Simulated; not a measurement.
# K2F6RhNa, PBE: a self-consistent calculation at fixed positions

Program: an electronic-structure code (development build), plane waves with its own PAW datasets. The cell is disordered. It was generated, and needn't be a real material.

## Input

Lengths are in Å, energies in eV and positions fractional. Keys for the starting density, mixing and convergence are left out.

```yaml
crystal:
  lattice:
    - [5.359668, 0.304481, -0.191181]
    - [0.064831, 6.214632, -0.676516]
    - [-0.25857, -0.327299, 4.74566]
  atoms:
    - { symbol: K, position: [0.191216, 0.117092, 0.163689] }
    - { symbol: K, position: [0.939726, 0.645804, 0.28709] }
    - { symbol: F, position: [0.235541, 0.485935, 0.894881] }
    - { symbol: F, position: [0.72278, 0.025539, 0.131276] }
    - { symbol: F, position: [0.961866, 0.183188, 0.635784] }
    - { symbol: F, position: [0.484134, 0.632173, 0.00235] }
    - { symbol: F, position: [0.490651, 0.509425, 0.282597] }
    - { symbol: F, position: [0.852709, 0.979029, 0.760081] }
    - { symbol: Rh, position: [0.628221, 0.29398, 0.87195] }
    - { symbol: Na, position: [0.45853, 0.83124, 0.628925] }
kpoints:
  mp_grid: { grid: [4, 3, 4], shift: [0.5, 0.0, 0.5] }
magnetization:
  spin_polarized: false
scf:
  occupations: { method: fermi_dirac }
  lower_state_search: "off"
hamiltonian:
  pseudopotentials: { kind: paw }
  xc: pbe
basis:
  ecutwfc: 420
```

## Result

- Free energy: -15805.4842 eV per cell, -1580.5484 eV per atom (its zero depends on the PAW datasets)
- Energy extrapolated to zero smearing: -15805.2519 eV per cell
- Valence electrons: 86
- k-points at the start of the run: 24
- Spin: not polarised

Electrons near each atom are the smooth valence density's integral over a sphere (radii in Å: K 1.40, F 0.96, Rh 1.40, Na 1.40). The spheres may overlap, only waves up to 11 Å⁻¹ are summed, and the values aren't ionic charges.

| Atom | Electrons |
|---|---|
| K 1 | 7.87 |
| K 2 | 7.86 |
| F 3 | 6.66 |
| F 4 | 6.65 |
| F 5 | 6.65 |
| F 6 | 6.73 |
| F 7 | 6.70 |
| F 8 | 6.70 |
| Rh 9 | 15.80 |
| Na 10 | 8.25 |

Long-wave Fourier components of the smooth valence density, as its integral over the cell times exp(-iG·r), in electrons:

| h k l | d, Å | Re | Im |
|---|---|---|---|
| 0 1 0 | 6.144 | -1.08 | -8.11 |
| 1 0 0 | 5.340 | -11.6 | 10.2 |
| 0 0 1 | 4.673 | 16.8 | 7.07 |
| 1 1 0 | 4.145 | 18.2 | 5.10 |
| 0 1 -1 | 4.070 | -15.3 | -14.7 |
| 1 -1 0 | 3.925 | 5.43 | 13.5 |
| 1 0 -1 | 3.670 | -4.07 | 5.49 |
| 0 1 1 | 3.446 | 2.01 | -2.93 |
| 1 1 -1 | 3.421 | 9.95 | 1.29 |
| 1 0 1 | 3.381 | -14.5 | -0.84 |
| 1 -1 1 | 3.080 | -7.91 | -10.4 |
| 0 2 0 | 3.072 | 3.70 | -8.24 |
| 1 -1 -1 | 2.936 | 12.5 | 8.15 |
| 1 1 1 | 2.857 | 6.21 | 21.8 |

This state isn't known to be the ground state.
